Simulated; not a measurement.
# Si2Al2Sr2, PBE: a self-consistent calculation at fixed positions

Program: an electronic-structure code (development build), plane waves with its own PAW datasets. The cell is a crystal's, with a point defect. It was generated, and needn't be a real material.

## Input

Lengths are in Å, energies in eV and positions fractional. Keys for the starting density, mixing and convergence are left out.

```yaml
crystal:
  lattice:
    - [0.039975, 0.077517, 4.887723]
    - [4.221426, 0.046242, 0.03372]
    - [2.198611, 9.830293, -2.27445]
  atoms:
    - { symbol: Si, position: [0.327778, 0.580649, 0.718635] }
    - { symbol: Si, position: [0.59824, 0.406178, 0.271018] }
    - { symbol: Al, position: [0.405693, 0.153181, 0.837488] }
    - { symbol: Al, position: [0.507591, 0.936795, 0.116351] }
    - { symbol: Sr, position: [0.228877, 0.839223, 0.367292] }
    - { symbol: Sr, position: [0.822567, 0.136783, 0.621991] }
kpoints:
  mp_grid: { grid: [4, 5, 2], shift: [0.5, 0.0, 0.0] }
magnetization:
  spin_polarized: false
scf:
  occupations: { method: cold, width: 0.0466 }
  lower_state_search: "off"
hamiltonian:
  pseudopotentials: { kind: paw }
  xc: pbe
basis:
  ecutwfc: 420
```

## Result

- Free energy: -9432.6976 eV per cell, -1572.1163 eV per atom (its zero depends on the PAW datasets)
- Energy extrapolated to zero smearing: -9432.6970 eV per cell
- Valence electrons: 34
- k-points at the start of the run: 20
- Spin: not polarised

Electrons near each atom are the smooth valence density's integral over a sphere (radii in Å: Si 1.40, Al 1.40, Sr 1.40). The spheres may overlap, only waves up to 11 Å⁻¹ are summed, and the values aren't ionic charges.

| Atom | Electrons |
|---|---|
| Si 1 | 3.48 |
| Si 2 | 3.18 |
| Al 3 | 2.34 |
| Al 4 | 1.90 |
| Sr 5 | 8.04 |
| Sr 6 | 8.01 |

Long-wave Fourier components of the smooth valence density, as its integral over the cell times exp(-iG·r), in electrons:

| h k l | d, Å | Re | Im |
|---|---|---|---|
| 0 0 1 | 9.841 | -10.5 | -0.01 |
| 0 0 2 | 4.920 | -6.00 | -0.47 |
| 1 0 0 | 4.776 | -2.27 | -2.33 |
| 1 0 -1 | 4.707 | 0.77 | -2.23 |
| 0 1 1 | 4.145 | 2.79 | -0.27 |
| 0 1 0 | 4.108 | 5.19 | -0.19 |
| 1 0 1 | 3.978 | -8.02 | 2.01 |
| 1 0 -2 | 3.861 | -8.02 | 3.30 |
| 0 1 2 | 3.585 | -4.80 | -0.87 |
| 0 1 -1 | 3.515 | -8.77 | -0.36 |
| 0 0 3 | 3.280 | 8.01 | 0.45 |
| 1 1 0 | 3.219 | 10.5 | -0.02 |
| 1 -1 -1 | 3.169 | 10.6 | -2.74 |
| 1 0 2 | 3.113 | 10.4 | -0.28 |

This state isn't known to be the ground state.
